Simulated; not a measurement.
# F6BaPb, r2SCAN: a self-consistent calculation at fixed positions

Program: an electronic-structure code (development build), plane waves with its own PAW datasets. The cell matches entry 1537422 of the Crystallography Open Database, at 1.023 times its volume per atom.

## Input

Lengths are in Å, energies in eV and positions fractional. Keys for the starting density, mixing and convergence are left out.

```yaml
crystal:
  lattice:
    - [5.017482, 0.0, 0.0]
    - [-0.596698, 4.981876, 0.0]
    - [-0.596698, -0.672433, 4.936286]
  atoms:
    - { symbol: F, position: [0.272, 0.272, 0.861] }
    - { symbol: F, position: [0.861, 0.272, 0.272] }
    - { symbol: F, position: [0.272, 0.861, 0.272] }
    - { symbol: F, position: [0.728, 0.728, 0.139] }
    - { symbol: F, position: [0.728, 0.139, 0.728] }
    - { symbol: F, position: [0.139, 0.728, 0.728] }
    - { symbol: Ba, position: [0.5, 0.5, 0.5] }
    - { symbol: Pb, position: [0.0, 0.0, 0.0] }
kpoints:
  mp_grid: { grid: [4, 4, 4], shift: [0.0, 0.0, 0.0] }
magnetization:
  spin_polarized: false
scf:
  occupations: { method: methfessel_paxton, width: 0.1895 }
  lower_state_search: "off"
hamiltonian:
  pseudopotentials: { kind: paw }
  xc: r2scan
basis:
  ecutwfc: 500
```

## Result

- Free energy: -22749.0043 eV per cell, -2843.6255 eV per atom (its zero depends on the PAW datasets)
- Energy extrapolated to zero smearing: -22749.0043 eV per cell
- Valence electrons: 66
- k-points at the start of the run: 13
- Spin: not polarised

Electrons near each atom are the smooth valence density's integral over a sphere (radii in Å: F 0.96, Ba 1.40, Pb 1.40). The spheres may overlap, only waves up to 11 Å⁻¹ are summed, and the values aren't ionic charges.

| Atom | Electrons |
|---|---|
| F 1 | 6.74 |
| F 2 | 6.74 |
| F 3 | 6.74 |
| F 4 | 6.74 |
| F 5 | 6.74 |
| F 6 | 6.74 |
| Ba 7 | 7.35 |
| Pb 8 | 12.30 |

Long-wave Fourier components of the smooth valence density, as the integral over the cell of the density times exp(-iG·r), in electrons:

| h k l | d, Å | Re | Im |
|---|---|---|---|
| 0 1 0 | 4.936 | 8.88 | 0.00 |
| 0 0 1 | 4.936 | 8.88 | 0.00 |
| 1 0 0 | 4.936 | 8.88 | 0.00 |
| 0 1 -1 | 3.753 | 5.09 | 0.00 |
| 1 0 -1 | 3.753 | 5.09 | 0.00 |
| 1 -1 0 | 3.753 | 5.09 | 0.00 |
| 0 1 1 | 3.276 | 16.4 | 0.00 |
| 1 1 0 | 3.276 | 16.4 | 0.00 |
| 1 0 1 | 3.276 | 16.4 | 0.00 |
| 1 1 -1 | 2.987 | 13.6 | 0.00 |
| 1 -1 1 | 2.987 | 13.6 | 0.00 |
| 1 -1 -1 | 2.987 | 13.6 | 0.00 |
| 1 1 1 | 2.529 | -20.7 | 0.00 |
| 0 2 0 | 2.468 | -12.1 | 0.00 |

This state isn't known to be the ground state.
